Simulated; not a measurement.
# Cu4H4, BLYP: a self-consistent calculation at fixed positions

Program: an electronic-structure code (development build), plane waves with its own PAW datasets. The cell is strained, with displaced atoms. It was generated, and needn't be a real material.

## Input

Lengths are in Å, energies in eV and positions fractional. Keys for the starting density, mixing and convergence are left out.

```yaml
crystal:
  lattice:
    - [4.395401, 2.534747, -0.049827]
    - [-1.48473, 2.568688, 0.02121]
    - [1.398687, 2.558072, 4.58716]
  atoms:
    - { symbol: Cu, position: [0.183736, 0.490967, 0.969098] }
    - { symbol: Cu, position: [0.662417, 0.004031, 0.976806] }
    - { symbol: Cu, position: [0.094122, 0.766884, 0.479184] }
    - { symbol: Cu, position: [0.597964, 0.25147, 0.499861] }
    - { symbol: H, position: [0.431889, 0.794259, 0.389837] }
    - { symbol: H, position: [0.94747, 0.345875, 0.391601] }
    - { symbol: H, position: [0.411904, 0.029714, 0.928142] }
    - { symbol: H, position: [0.860029, 0.537936, 0.898102] }
kpoints:
  mp_grid: { grid: [4, 6, 4], shift: [0.0, 0.0, 0.0] }
magnetization:
  spin_polarized: false
scf:
  occupations: { method: fermi_dirac }
  lower_state_search: "off"
hamiltonian:
  pseudopotentials: { kind: paw }
  xc: blyp
basis:
  ecutwfc: 420
```

## Result

- Free energy: -26598.3101 eV per cell, -3324.7888 eV per atom (its zero depends on the PAW datasets)
- Energy extrapolated to zero smearing: -26598.3083 eV per cell
- Valence electrons: 80
- k-points at the start of the run: 52
- Spin: not polarised

Electrons near each atom are the smooth valence density's integral over a sphere (radii in Å: Cu 1.40, H 0.66). The spheres may overlap, only waves up to 11 Å⁻¹ are summed, and the values aren't ionic charges.

| Atom | Electrons |
|---|---|
| Cu 1 | 18.44 |
| Cu 2 | 18.83 |
| Cu 3 | 18.62 |
| Cu 4 | 18.53 |
| H 5 | 0.72 |
| H 6 | 0.73 |
| H 7 | 0.81 |
| H 8 | 0.72 |

Long-wave Fourier components of the smooth valence density, as the integral over the cell of the density times exp(-iG·r), in electrons:

| h k l | d, Å | Re | Im |
|---|---|---|---|
| 0 0 1 | 4.600 | -0.23 | 3.28 |
| 1 0 0 | 4.480 | -1.91 | -0.59 |
| 1 0 1 | 4.406 | -2.93 | -2.90 |
| 0 1 1 | 2.836 | 1.06 | -1.85 |
| 0 1 0 | 2.812 | 1.17 | -1.13 |
| 1 0 -1 | 2.648 | -1.48 | 0.50 |
| 1 0 2 | 2.602 | 1.06 | 2.95 |
| 1 -1 0 | 2.562 | -27.6 | 0.79 |
| 1 1 1 | 2.560 | -33.1 | -1.23 |
| 2 0 1 | 2.537 | -22.7 | -0.07 |
| 0 0 2 | 2.300 | 49.2 | 13.7 |
| 1 -1 -1 | 2.260 | 6.25 | 42.5 |
| 2 0 0 | 2.240 | -4.26 | -41.6 |
| 1 1 2 | 2.239 | -4.95 | 36.5 |

This state isn't known to be the ground state.
